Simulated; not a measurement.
# Cr6Ir2, PBE: a self-consistent calculation at fixed positions

Program: an electronic-structure code (development build), plane waves with its own PAW datasets. The cell is strained, with displaced atoms. It was generated, and needn't be a real material.

## Input

Lengths are in Å, energies in eV and positions fractional. Keys for the starting density, mixing and convergence are left out.

```yaml
crystal:
  lattice:
    - [4.743047, 0.049001, -0.051448]
    - [0.049001, 4.58821, 0.084283]
    - [-0.051448, 0.084283, 4.808484]
  atoms:
    - { symbol: Cr, position: [0.274352, 0.098717, 0.522313] }
    - { symbol: Cr, position: [0.566471, 0.782188, 0.016445] }
    - { symbol: Cr, position: [0.777265, 0.031006, 0.446604] }
    - { symbol: Cr, position: [0.45327, 0.228695, 0.992178] }
    - { symbol: Cr, position: [0.016661, 0.494281, 0.788073] }
    - { symbol: Cr, position: [0.957663, 0.518964, 0.25032] }
    - { symbol: Ir, position: [0.006263, 0.060411, 0.012471] }
    - { symbol: Ir, position: [0.505023, 0.493888, 0.495375] }
kpoints:
  mp_grid: { grid: [4, 4, 4], shift: [0.0, 0.5, 0.0] }
magnetization:
  spin_polarized: false
scf:
  occupations: { method: fermi_dirac }
  lower_state_search: "off"
hamiltonian:
  pseudopotentials: { kind: paw }
  xc: pbe
basis:
  ecutwfc: 420
```

## Result

- Free energy: -44134.2816 eV per cell, -5516.7852 eV per atom (its zero depends on the PAW datasets)
- Energy extrapolated to zero smearing: -44134.1097 eV per cell
- Valence electrons: 118
- k-points at the start of the run: 32
- Spin: not polarised

Electrons near each atom are the smooth valence density's integral over a sphere (radii in Å: Cr 1.40, Ir 1.40). The spheres may overlap, only waves up to 11 Å⁻¹ are summed, and the values aren't ionic charges.

| Atom | Electrons |
|---|---|
| Cr 1 | 14.19 |
| Cr 2 | 13.93 |
| Cr 3 | 13.92 |
| Cr 4 | 14.23 |
| Cr 5 | 14.00 |
| Cr 6 | 14.02 |
| Ir 7 | 16.57 |
| Ir 8 | 16.36 |

Long-wave Fourier components of the smooth valence density, as its integral over the cell times exp(-iG·r), in electrons:

| h k l | d, Å | Re | Im |
|---|---|---|---|
| 0 0 1 | 4.805 | 3.44 | -4.69 |
| 1 0 0 | 4.741 | 1.24 | 3.10 |
| 0 1 0 | 4.585 | 0.65 | -13.6 |
| 1 0 -1 | 3.413 | -3.52 | 1.47 |
| 0 1 1 | 3.379 | 7.68 | 1.28 |
| 1 0 1 | 3.338 | 14.2 | -0.24 |
| 1 1 0 | 3.332 | -12.6 | -2.01 |
| 1 -1 0 | 3.261 | 9.70 | 1.45 |
| 0 1 -1 | 3.259 | 1.55 | 6.25 |
| 1 1 1 | 2.752 | -8.36 | -6.59 |
| 1 -1 -1 | 2.751 | -4.15 | 4.05 |
| 1 1 -1 | 2.724 | -8.85 | -1.93 |
| 1 -1 1 | 2.648 | -2.00 | 2.45 |
| 0 0 2 | 2.403 | 29.6 | 4.83 |

This state isn't known to be the ground state.
